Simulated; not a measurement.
# Ge4Au4Y4, a composed functional: a self-consistent calculation at fixed positions

Program: an electronic-structure code (development build), plane waves with its own PAW datasets. The cell is a slab in vacuum. It was generated, and needn't be a real material.

## Input

Lengths are in Å, energies in eV and positions fractional. Keys for the starting density, mixing and convergence are left out.

```yaml
crystal:
  lattice:
    - [4.462715, 0.0, 0.0]
    - [-0.009155, 7.377907, 0.0]
    - [0.0, 0.0, 23.71998763]
  atoms:
    - { symbol: Ge, position: [0.726849, 0.808785, 0.46983858] }
    - { symbol: Ge, position: [0.282243, 0.813954, 0.63918616] }
    - { symbol: Ge, position: [0.768131, 0.308619, 0.36568058] }
    - { symbol: Ge, position: [0.27734, 0.305653, 0.5143302] }
    - { symbol: Au, position: [0.729863, 0.242123, 0.47143074] }
    - { symbol: Au, position: [0.256098, 0.241131, 0.64165243] }
    - { symbol: Au, position: [0.750573, 0.760472, 0.35834757] }
    - { symbol: Au, position: [0.240455, 0.740713, 0.51376067] }
    - { symbol: "Y", position: [0.288747, 0.971582, 0.41731957] }
    - { symbol: "Y", position: [0.713337, 0.008721, 0.5758773] }
    - { symbol: "Y", position: [0.204381, 0.544715, 0.418651] }
    - { symbol: "Y", position: [0.741799, 0.53437, 0.57528415] }
kpoints:
  mp_grid: { grid: [4, 3, 1], shift: [0.5, 0.5, 0.0] }
magnetization:
  spin_polarized: false
scf:
  occupations: { method: fermi_dirac }
  lower_state_search: "off"
hamiltonian:
  pseudopotentials: { kind: paw }
  xc: { exchange: r2scan, correlation: pbe }
efield:
  axis: 3
  dipole_correction: true
basis:
  ecutwfc: 500
```

## Result

- Free energy: -85293.9079 eV per cell, -7107.8257 eV per atom (its zero depends on the PAW datasets)
- Energy extrapolated to zero smearing: -85293.7911 eV per cell
- Valence electrons: 176
- k-points at the start of the run: 6
- Spin: not polarised

Electrons near each atom are the smooth valence density's integral over a sphere (radii in Å: Ge 1.40, Au 1.40, Y 1.40). The spheres may overlap, only waves up to 11 Å⁻¹ are summed, and the values aren't ionic charges.

| Atom | Electrons |
|---|---|
| Ge 1 | 13.34 |
| Ge 2 | 12.68 |
| Ge 3 | 12.73 |
| Ge 4 | 13.16 |
| Au 5 | 18.10 |
| Au 6 | 17.72 |
| Au 7 | 17.83 |
| Au 8 | 18.14 |
| Y 9 | 8.89 |
| Y 10 | 8.78 |
| Y 11 | 8.90 |
| Y 12 | 8.70 |

Long-wave Fourier components of the smooth valence density, as its integral over the cell times exp(-iG·r), in electrons:

| h k l | d, Å | Re | Im |
|---|---|---|---|
| 0 0 1 | 23.720 | -145 | -3.60 |
| 0 0 2 | 11.860 | 72.2 | 6.92 |
| 0 0 3 | 7.907 | -5.60 | -9.30 |
| 0 1 0 | 7.378 | 3.06 | 5.58 |
| 0 1 1 | 7.045 | 6.91 | 1.11 |
| 0 1 -1 | 7.045 | -10.6 | -10.3 |
| 0 1 2 | 6.265 | -10.5 | -4.01 |
| 0 1 -2 | 6.265 | 8.69 | 8.65 |
| 0 0 4 | 5.930 | -18.9 | 9.91 |
| 0 1 3 | 5.394 | 4.95 | 0.59 |
| 0 1 -3 | 5.394 | 1.29 | -0.87 |
| 0 0 5 | 4.744 | 0.39 | -8.50 |
| 0 1 4 | 4.622 | 4.58 | 6.54 |
| 0 1 -4 | 4.622 | -11.3 | -8.59 |

This state isn't known to be the ground state.
